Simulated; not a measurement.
# ScCu, r2SCAN: a self-consistent calculation at fixed positions

Program: an electronic-structure code (development build), plane waves with its own PAW datasets. The cell is strained, with displaced atoms. It was generated, and needn't be a real material.

## Input

Lengths are in Å, energies in eV and positions fractional. Keys for the starting density, mixing and convergence are left out.

```yaml
crystal:
  lattice:
    - [3.248902, -0.019645, 0.011411]
    - [-0.019645, 3.211159, 0.011008]
    - [0.011411, 0.011008, 3.201252]
  atoms:
    - { symbol: Sc, position: [0.496888, 0.516034, 0.523696] }
    - { symbol: Cu, position: [0.051437, 0.995012, 0.023828] }
kpoints:
  mp_grid: { grid: [6, 6, 6], shift: [0.0, 0.5, 0.5] }
magnetization:
  spin_polarized: false
scf:
  occupations: { method: fermi_dirac }
  lower_state_search: "off"
hamiltonian:
  pseudopotentials: { kind: paw }
  xc: r2scan
basis:
  ecutwfc: 500
```

## Result

- Free energy: -8772.3516 eV per cell, -4386.1758 eV per atom (its zero depends on the PAW datasets)
- Energy extrapolated to zero smearing: -8772.3360 eV per cell
- Valence electrons: 30
- k-points at the start of the run: 108
- Spin: not polarised

Electrons near each atom are the smooth valence density's integral over a sphere (radii in Å: Sc 1.40, Cu 1.40). The spheres may overlap, only waves up to 11 Å⁻¹ are summed, and the values aren't ionic charges.

| Atom | Electrons |
|---|---|
| Sc 1 | 9.57 |
| Cu 2 | 18.64 |

Long-wave Fourier components of the smooth valence density, as its integral over the cell times exp(-iG·r), in electrons:

| h k l | d, Å | Re | Im |
|---|---|---|---|
| 1 0 0 | 3.249 | 7.63 | -4.96 |
| 0 1 0 | 3.211 | 8.44 | 1.15 |
| 0 0 1 | 3.201 | 8.32 | -1.26 |
| 1 -1 0 | 2.298 | 16.5 | -3.78 |
| 1 0 1 | 2.288 | 15.9 | -6.31 |
| 0 1 1 | 2.275 | 17.0 | -2.64 |
| 1 0 -1 | 2.272 | 16.9 | -1.36 |
| 1 1 0 | 2.270 | 16.6 | -3.97 |
| 0 1 -1 | 2.259 | 16.9 | 2.46 |
| 1 -1 1 | 1.867 | 5.58 | -5.04 |
| 1 -1 -1 | 1.867 | 6.81 | -3.16 |
| 1 1 1 | 1.860 | 5.98 | -3.69 |
| 1 1 -1 | 1.843 | 6.77 | -1.74 |
| 2 0 0 | 1.624 | 10.3 | -5.55 |

This state isn't known to be the ground state.
